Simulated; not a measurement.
# Np2Os4, PBE: a self-consistent calculation at fixed positions

Program: an electronic-structure code (development build), plane waves with its own PAW datasets. The cell matches entry 1522345 of the Crystallography Open Database, at 1.038 times its volume per atom.

## Input

Lengths are in Å, energies in eV and positions fractional. Keys for the starting density, mixing and convergence are left out.

```yaml
crystal:
  lattice:
    - [0.0, 3.81100657, 3.81100657]
    - [3.81100657, 0.0, 3.81100657]
    - [3.81100657, 3.81100657, 0.0]
  atoms:
    - { symbol: Np, position: [0.0, 0.0, 0.0], spin: 3.0 }
    - { symbol: Np, position: [0.25, 0.25, 0.25], spin: -3.0 }
    - { symbol: Os, position: [0.625, 0.625, 0.625], spin: 2.0 }
    - { symbol: Os, position: [0.125, 0.625, 0.625], spin: -2.0 }
    - { symbol: Os, position: [0.625, 0.625, 0.125], spin: 2.0 }
    - { symbol: Os, position: [0.625, 0.125, 0.625], spin: -2.0 }
  symmetry: { detect: false, time_reversal: true }
kpoints:
  mp_grid: { grid: [4, 4, 4], shift: [0.0, 0.0, 0.0] }
magnetization:
  spin_polarized: true
scf:
  occupations: { method: gaussian, width: 0.0167 }
  lower_state_search: "off"
hamiltonian:
  pseudopotentials: { kind: paw }
  xc: pbe
basis:
  ecutwfc: 420
```

## Result

- Free energy: -74667.3441 eV per cell, -12444.5574 eV per atom (its zero depends on the PAW datasets)
- Energy extrapolated to zero smearing: -74667.3436 eV per cell
- Valence electrons: 94
- k-points at the start of the run: 36
- Spin: collinear
- Total spin moment of the cell: about 0.0 μB

Electrons near each atom are the smooth valence density's integral over a sphere (radii in Å: Np 1.40, Os 1.40). The spheres may overlap, only waves up to 11 Å⁻¹ are summed, and the values aren't ionic charges. The spin moments are the program's own, from other spheres that don't overlap.

| Atom | Electrons | Spin moment, μB |
|---|---|---|
| Np 1 | 12.16 | 3.15 |
| Np 2 | 12.16 | -3.15 |
| Os 3 | 14.97 | 0.00 |
| Os 4 | 14.97 | 0.00 |
| Os 5 | 14.97 | 0.00 |
| Os 6 | 14.97 | 0.00 |

Long-wave Fourier components of the smooth valence density, as the integral over the cell of the density times exp(-iG·r), in electrons:

| h k l | d, Å | Re | Im |
|---|---|---|---|
| 0 1 0 | 4.401 | -7.26 | 7.26 |
| 1 0 0 | 4.401 | -7.26 | 7.26 |
| 0 0 1 | 4.401 | -7.26 | 7.26 |
| 1 1 1 | 4.401 | -7.26 | -7.26 |
| 1 -1 0 | 2.695 | 10.8 | 0.00 |
| 0 1 -1 | 2.695 | 10.8 | 0.00 |
| 1 0 -1 | 2.695 | 10.8 | 0.00 |
| 1 2 1 | 2.695 | 10.8 | 0.00 |
| 2 1 1 | 2.695 | 10.8 | 0.00 |
| 1 1 2 | 2.695 | 10.8 | 0.00 |
| 0 1 2 | 2.298 | 13.1 | 13.1 |
| 0 2 1 | 2.298 | 13.1 | 13.1 |
| 1 0 2 | 2.298 | 13.1 | 13.1 |
| 1 2 0 | 2.298 | 13.1 | 13.1 |

This state isn't known to be the ground state. An open f shell has many self-consistent states, and a run often ends in a higher one.
